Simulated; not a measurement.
# Ba2CoS4, a composed functional: a self-consistent calculation at fixed positions

Program: an electronic-structure code (development build), plane waves with its own PAW datasets. The cell is a crystal's, with a point defect. It was generated, and needn't be a real material.

## Input

Lengths are in Å, energies in eV and positions fractional. Keys for the starting density, mixing and convergence are left out.

```yaml
crystal:
  lattice:
    - [3.183656, 3.086644, -0.015852]
    - [3.307474, -3.209484, -0.086241]
    - [0.141706, -0.096929, -9.048922]
  atoms:
    - { symbol: Ba, position: [0.245374, 0.746698, 0.79134] }
    - { symbol: Ba, position: [0.708081, 0.258844, 0.192816] }
    - { symbol: Co, position: [0.789039, 0.258004, 0.626797] }
    - { symbol: S, position: [0.255748, 0.809852, 0.158292] }
    - { symbol: S, position: [0.771607, 0.3038, 0.832722] }
    - { symbol: S, position: [0.725937, 0.673539, 0.475177] }
    - { symbol: S, position: [0.244042, 0.215634, 0.486569] }
kpoints:
  mp_grid: { grid: [4, 4, 2], shift: [0.0, 0.0, 0.5] }
magnetization:
  spin_polarized: false
scf:
  occupations: { method: fermi_dirac, width: 0.0109 }
  lower_state_search: "off"
hamiltonian:
  pseudopotentials: { kind: paw }
  xc: { exchange: rpbe, correlation: lyp }
basis:
  ecutwfc: 420
```

## Result

- Free energy: -20672.6914 eV per cell, -2953.2416 eV per atom (its zero depends on the PAW datasets)
- Energy extrapolated to zero smearing: -20672.6894 eV per cell
- Valence electrons: 61
- k-points at the start of the run: 16
- Spin: not polarised

Electrons near each atom are the smooth valence density's integral over a sphere (radii in Å: Ba 1.40, Co 1.39, S 1.32). The spheres may overlap, only waves up to 11 Å⁻¹ are summed, and the values aren't ionic charges.

| Atom | Electrons |
|---|---|
| Ba 1 | 7.37 |
| Ba 2 | 7.36 |
| Co 3 | 17.03 |
| S 4 | 5.28 |
| S 5 | 5.82 |
| S 6 | 5.09 |
| S 7 | 5.09 |

Long-wave Fourier components of the smooth valence density, as its integral over the cell times exp(-iG·r), in electrons:

| h k l | d, Å | Re | Im |
|---|---|---|---|
| 0 0 1 | 9.044 | -11.3 | 10.7 |
| 0 1 0 | 4.604 | -2.09 | -15.0 |
| 0 0 2 | 4.522 | -5.71 | -14.0 |
| 1 0 0 | 4.432 | 2.17 | 13.7 |
| 0 1 1 | 4.166 | 8.21 | 7.46 |
| 0 1 -1 | 4.043 | -5.24 | 12.4 |
| 1 0 1 | 3.990 | -8.76 | -4.76 |
| 1 0 -1 | 3.970 | 4.29 | -13.8 |
| 0 1 2 | 3.288 | -13.2 | -1.68 |
| 1 1 0 | 3.243 | 20.5 | -8.03 |
| 1 0 2 | 3.175 | 11.3 | -2.32 |
| 0 1 -2 | 3.168 | 12.3 | 1.41 |
| 1 0 -2 | 3.155 | -11.1 | 1.81 |
| 1 -1 0 | 3.146 | -20.1 | -1.75 |

This state isn't known to be the ground state.
